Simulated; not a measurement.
# NC, CAM-B3LYP: a self-consistent calculation at fixed positions

Program: an electronic-structure code (development build), plane waves with its own PAW datasets. The system is an isolated atom, molecule or cluster in a periodic box.

## Input

Lengths are in Å, energies in eV and positions fractional. Keys for the starting density, mixing and convergence are left out.

```yaml
crystal:
  lattice:
    - [10.560655, 0.0, 0.0]
    - [0.0, 10.560655, 0.0]
    - [0.0, 0.0, 10.560655]
  atoms:
    - { symbol: "N", position: [0.5, 0.5, 0.428193803], spin: 0.5 }
    - { symbol: C, position: [0.5, 0.5, 0.571806197], spin: 0.5 }
kpoints:
  mp_grid: { grid: [1, 1, 1], shift: [0, 0, 0] }
magnetization:
  spin_polarized: true
scf:
  occupations: { method: fermi_dirac, width: 0.0218 }
hamiltonian:
  pseudopotentials: { kind: paw }
  xc: cam_b3lyp
basis:
  ecutwfc: 420
```

## Result

- Free energy: -629.0026 eV per cell, -314.5013 eV per atom (its zero depends on the PAW datasets)
- Valence electrons: 9
- Spin: collinear
- Total spin moment of the cell: about 1.0 μB

Electrons near each atom are the smooth valence density's integral over a sphere (radii in Å: N 1.02, C 1.06). The spheres may overlap, only waves up to 11 Å⁻¹ are summed, and the values aren't ionic charges. The spin moments are the program's own, from other spheres that don't overlap.

| Atom | Electrons | Spin moment, μB |
|---|---|---|
| N 1 | 4.46 | 0.51 |
| C 2 | 3.29 | -0.01 |

Long-wave Fourier components of the smooth valence density, as its integral over the cell times exp(-iG·r), in electrons:

| h k l | d, Å | Re | Im |
|---|---|---|---|
| 0 0 1 | 10.561 | -7.66 | -0.52 |
| 0 1 0 | 10.561 | -8.57 | 0.00 |
| 1 0 0 | 10.561 | -8.63 | 0.00 |
| 0 1 1 | 7.468 | 7.30 | 0.51 |
| 0 1 -1 | 7.468 | 7.30 | -0.51 |
| 1 0 1 | 7.468 | 7.35 | 0.51 |
| 1 0 -1 | 7.468 | 7.35 | -0.51 |
| 1 1 0 | 7.468 | 8.20 | 0.00 |
| 1 -1 0 | 7.468 | 8.25 | 0.00 |
| 1 1 1 | 6.097 | -6.99 | -0.51 |
| 1 1 -1 | 6.097 | -6.99 | 0.51 |
| 1 -1 1 | 6.097 | -7.03 | -0.51 |
| 1 -1 -1 | 6.097 | -7.03 | 0.51 |
| 0 0 2 | 5.280 | 4.46 | 0.96 |

This state isn't known to be the ground state.
